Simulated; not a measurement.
# Sr2B2, r2SCAN: a self-consistent calculation at fixed positions

Program: an electronic-structure code (development build), plane waves with its own PAW datasets. The cell is a known structure type with other elements put in, at an estimated volume. It was generated, and needn't be a real material.

## Input

Lengths are in Å, energies in eV and positions fractional. Keys for the starting density, mixing and convergence are left out.

```yaml
crystal:
  lattice:
    - [4.412734, 0.0, 0.0]
    - [2.206367, -5.213047, 0.0]
    - [0.0, 0.0, -3.826266]
  atoms:
    - { symbol: Sr, position: [0.138, 0.724, 0.75] }
    - { symbol: Sr, position: [0.862, 0.276, 0.25] }
    - { symbol: B, position: [0.43, 0.14, 0.75] }
    - { symbol: B, position: [0.57, 0.86, 0.25] }
kpoints:
  mp_grid: { grid: [5, 4, 5], shift: [0.0, 0.5, 0.0] }
magnetization:
  spin_polarized: false
scf:
  occupations: { method: fermi_dirac }
  lower_state_search: "off"
hamiltonian:
  pseudopotentials: { kind: paw }
  xc: r2scan
basis:
  ecutwfc: 500
```

## Result

- Free energy: -7420.6449 eV per cell, -1855.1612 eV per atom (its zero depends on the PAW datasets)
- Energy extrapolated to zero smearing: -7420.5704 eV per cell
- Valence electrons: 26
- k-points at the start of the run: 30
- Spin: not polarised

Electrons near each atom are the smooth valence density's integral over a sphere (radii in Å: Sr 1.40, B 1.15). The spheres may overlap, only waves up to 11 Å⁻¹ are summed, and the values aren't ionic charges.

| Atom | Electrons |
|---|---|
| Sr 1 | 8.10 |
| Sr 2 | 8.10 |
| B 3 | 2.31 |
| B 4 | 2.31 |

Long-wave Fourier components of the smooth valence density, as its integral over the cell times exp(-iG·r), in electrons:

| h k l | d, Å | Re | Im |
|---|---|---|---|
| 0 1 0 | 5.213 | 0.73 | 0.00 |
| 1 0 0 | 4.064 | 4.36 | 0.00 |
| 1 1 0 | 4.064 | 4.36 | 0.00 |
| 0 1 1 | 3.085 | -7.16 | 0.00 |
| 0 1 -1 | 3.085 | 7.16 | 0.00 |
| 1 0 1 | 2.786 | 7.56 | 0.00 |
| 1 0 -1 | 2.786 | -7.56 | 0.00 |
| 1 1 1 | 2.786 | -7.56 | 0.00 |
| 1 1 -1 | 2.786 | 7.56 | 0.00 |
| 1 2 0 | 2.730 | -7.46 | 0.00 |
| 1 -1 0 | 2.730 | -7.46 | 0.00 |
| 0 2 0 | 2.607 | -7.98 | 0.00 |
| 1 2 1 | 2.223 | -4.06 | 0.00 |
| 1 2 -1 | 2.223 | 4.06 | 0.00 |

This state isn't known to be the ground state.
